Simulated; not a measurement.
# Br4Bi2Ag2S2, PBE: a self-consistent calculation at fixed positions

Program: an electronic-structure code (development build), plane waves with its own PAW datasets. The cell is a known structure type with other elements put in, then strained and with its atoms displaced. It was generated, and needn't be a real material.

## Input

Lengths are in Å, energies in eV and positions fractional. Keys for the starting density, mixing and convergence are left out.

```yaml
crystal:
  lattice:
    - [3.999303, -0.003656, -0.060481]
    - [2.005963, -6.909838, -0.017688]
    - [0.134396, 0.016156, -8.895141]
  atoms:
    - { symbol: Br, position: [0.385232, 0.31367, 0.445995] }
    - { symbol: Br, position: [0.663166, 0.677449, 0.929035] }
    - { symbol: Br, position: [0.637074, 0.694023, 0.574752] }
    - { symbol: Br, position: [0.318845, 0.341661, 0.064632] }
    - { symbol: Bi, position: [0.286218, 0.409687, 0.75612] }
    - { symbol: Bi, position: [0.709435, 0.585716, 0.2451] }
    - { symbol: Ag, position: [0.990925, 0.990275, 0.492546] }
    - { symbol: Ag, position: [0.007562, 0.003304, 0.999942] }
    - { symbol: S, position: [0.894316, 0.172229, 0.752722] }
    - { symbol: S, position: [0.064269, 0.82597, 0.245062] }
kpoints:
  mp_grid: { grid: [5, 3, 2], shift: [0.0, 0.5, 0.0] }
magnetization:
  spin_polarized: false
scf:
  occupations: { method: fermi_dirac }
  lower_state_search: "off"
hamiltonian:
  pseudopotentials: { kind: paw }
  xc: pbe
basis:
  ecutwfc: 420
```

## Result

- Free energy: -52914.7357 eV per cell, -5291.4736 eV per atom (its zero depends on the PAW datasets)
- Energy extrapolated to zero smearing: -52914.7339 eV per cell
- Valence electrons: 108
- k-points at the start of the run: 16
- Spin: not polarised

Electrons near each atom are the smooth valence density's integral over a sphere (radii in Å: Br 1.40, Bi 1.40, Ag 1.40, S 1.32). The spheres may overlap, only waves up to 11 Å⁻¹ are summed, and the values aren't ionic charges.

| Atom | Electrons |
|---|---|
| Br 1 | 6.10 |
| Br 2 | 6.12 |
| Br 3 | 6.09 |
| Br 4 | 6.14 |
| Bi 5 | 12.71 |
| Bi 6 | 12.67 |
| Ag 7 | 17.96 |
| Ag 8 | 17.96 |
| S 9 | 5.39 |
| S 10 | 5.42 |

Long-wave Fourier components of the smooth valence density, as its integral over the cell times exp(-iG·r), in electrons:

| h k l | d, Å | Re | Im |
|---|---|---|---|
| 0 0 1 | 8.892 | 1.11 | 0.17 |
| 0 1 0 | 6.908 | 7.49 | 0.89 |
| 0 1 -1 | 5.465 | -14.7 | -0.41 |
| 0 1 1 | 5.446 | 11.2 | -1.52 |
| 0 0 2 | 4.446 | 14.1 | 0.92 |
| 1 1 0 | 3.842 | 21.7 | 1.74 |
| 1 0 0 | 3.838 | 21.3 | 1.09 |
| 0 1 -2 | 3.745 | 36.0 | -1.45 |
| 0 1 2 | 3.732 | 38.0 | 1.66 |
| 1 1 1 | 3.564 | -9.44 | -4.05 |
| 1 0 1 | 3.563 | 11.2 | -3.20 |
| 1 1 -1 | 3.492 | 7.63 | -1.69 |
| 1 0 -1 | 3.486 | -7.88 | -0.75 |
| 0 2 0 | 3.454 | 23.0 | 1.99 |

This state isn't known to be the ground state.
